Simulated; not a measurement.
# Tl2Tb2, PBE: a self-consistent calculation at fixed positions

Program: an electronic-structure code (development build), plane waves with its own PAW datasets. The cell matches entry 1527558 of the Crystallography Open Database, at 0.997 times its volume per atom.

## Input

Lengths are in Å, energies in eV and positions fractional. Keys for the starting density, mixing and convergence are left out.

```yaml
crystal:
  lattice:
    - [3.75577407, 3.75577407, 0.0]
    - [3.75577407, -3.75577407, 0.0]
    - [0.0, 0.0, 3.75577407]
  atoms:
    - { symbol: Tl, position: [0.0, 0.5, 0.5] }
    - { symbol: Tl, position: [0.5, 0.0, 0.5] }
    - { symbol: Tb, position: [0.0, 0.0, 0.0] }
    - { symbol: Tb, position: [0.5, 0.5, 0.0] }
kpoints:
  mp_grid: { grid: [4, 4, 5], shift: [0.0, 0.0, 0.5] }
magnetization:
  spin_polarized: true
scf:
  occupations: { method: fermi_dirac }
hamiltonian:
  pseudopotentials: { kind: paw }
  xc: pbe
basis:
  ecutwfc: 420
```

## Result

- Free energy: -42777.3518 eV per cell, -10694.3379 eV per atom (its zero depends on the PAW datasets)
- Energy extrapolated to zero smearing: -42777.1576 eV per cell
- Valence electrons: 64
- k-points at the start of the run: 18
- Spin: collinear
- Total spin moment of the cell: about 12.2 μB

Electrons near each atom are the smooth valence density's integral over a sphere (radii in Å: Tl 1.40, Tb 1.40). The spheres may overlap, only waves up to 11 Å⁻¹ are summed, and the values aren't ionic charges. The spin moments are the program's own, from other spheres that don't overlap.

| Atom | Electrons | Spin moment, μB |
|---|---|---|
| Tl 1 | 11.44 | -0.01 |
| Tl 2 | 11.44 | -0.01 |
| Tb 3 | 16.77 | 5.90 |
| Tb 4 | 16.77 | 5.90 |

Long-wave Fourier components of the smooth valence density, as its integral over the cell times exp(-iG·r), in electrons:

| h k l | d, Å | Re | Im |
|---|---|---|---|
| 0 0 1 | 3.756 | 9.70 | 0.00 |
| 1 1 0 | 3.756 | 9.71 | 0.00 |
| 1 -1 0 | 3.756 | 9.71 | 0.00 |
| 0 2 0 | 2.656 | 32.7 | 0.00 |
| 1 1 1 | 2.656 | 32.7 | 0.00 |
| 1 1 -1 | 2.656 | 32.7 | 0.00 |
| 1 -1 1 | 2.656 | 32.7 | 0.00 |
| 1 -1 -1 | 2.656 | 32.7 | 0.00 |
| 2 0 0 | 2.656 | 32.7 | 0.00 |
| 0 2 1 | 2.168 | 8.46 | 0.00 |
| 0 2 -1 | 2.168 | 8.46 | 0.00 |
| 2 0 1 | 2.168 | 8.46 | 0.00 |
| 2 0 -1 | 2.168 | 8.46 | 0.00 |
| 0 0 2 | 1.878 | 20.7 | 0.00 |

This state isn't known to be the ground state. An open f shell has many self-consistent states, and a run often ends in a higher one.
